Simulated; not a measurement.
# Bi2O4ILa, a composed functional: a self-consistent calculation at fixed positions

Program: an electronic-structure code (development build), plane waves with its own PAW datasets. The cell is a known structure type with other elements put in, at an estimated volume. It was generated, and needn't be a real material.

## Input

Lengths are in Å, energies in eV and positions fractional. Keys for the starting density, mixing and convergence are left out.

```yaml
crystal:
  lattice:
    - [3.957792, 0.0, 0.0]
    - [0.0, 3.957792, 0.0]
    - [0.0, 0.0, 9.643495]
  atoms:
    - { symbol: Bi, position: [0.5, 0.5, 0.7386] }
    - { symbol: Bi, position: [0.5, 0.5, 0.2614] }
    - { symbol: O, position: [0.5, 0.0, 0.855] }
    - { symbol: O, position: [0.0, 0.5, 0.855] }
    - { symbol: O, position: [0.5, 0.0, 0.145] }
    - { symbol: O, position: [0.0, 0.5, 0.145] }
    - { symbol: I, position: [0.0, 0.0, 0.5] }
    - { symbol: La, position: [0.0, 0.0, 0.0] }
kpoints:
  mp_grid: { grid: [5, 5, 2], shift: [0.0, 0.0, 0.0] }
magnetization:
  spin_polarized: false
scf:
  occupations: { method: fermi_dirac }
  lower_state_search: "off"
hamiltonian:
  pseudopotentials: { kind: paw }
  xc:
    exchange: { pbe: { weight: 1.0, kappa: 0.522, mu: 0.125 } }
    correlation: lda
basis:
  ecutwfc: 420
```

## Result

- Free energy: -40608.8149 eV per cell, -5076.1019 eV per atom (its zero depends on the PAW datasets)
- Energy extrapolated to zero smearing: -40608.8148 eV per cell
- Valence electrons: 82
- k-points at the start of the run: 12
- Spin: not polarised

Electrons near each atom are the smooth valence density's integral over a sphere (radii in Å: Bi 1.40, O 0.95, I 1.40, La 1.40). The spheres may overlap, only waves up to 11 Å⁻¹ are summed, and the values aren't ionic charges.

| Atom | Electrons |
|---|---|
| Bi 1 | 12.68 |
| Bi 2 | 12.68 |
| O 3 | 5.70 |
| O 4 | 5.70 |
| O 5 | 5.70 |
| O 6 | 5.70 |
| I 7 | 15.16 |
| La 8 | 8.38 |

Long-wave Fourier components of the smooth valence density, as its integral over the cell times exp(-iG·r), in electrons:

| h k l | d, Å | Re | Im |
|---|---|---|---|
| 0 0 1 | 9.643 | 6.18 | 0.00 |
| 0 0 2 | 4.822 | -6.76 | 0.00 |
| 0 1 0 | 3.958 | -1.34 | 0.00 |
| 1 0 0 | 3.958 | -1.34 | 0.00 |
| 0 1 1 | 3.661 | -4.85 | 0.00 |
| 0 1 -1 | 3.661 | -4.85 | 0.00 |
| 1 0 1 | 3.661 | -4.85 | 0.00 |
| 1 0 -1 | 3.661 | -4.85 | 0.00 |
| 0 0 3 | 3.215 | -19.9 | 0.00 |
| 0 1 2 | 3.059 | 30.4 | 0.00 |
| 0 1 -2 | 3.059 | 30.4 | 0.00 |
| 1 0 2 | 3.059 | 30.4 | 0.00 |
| 1 0 -2 | 3.059 | 30.4 | 0.00 |
| 1 1 0 | 2.799 | 10.3 | 0.00 |

This state isn't known to be the ground state.
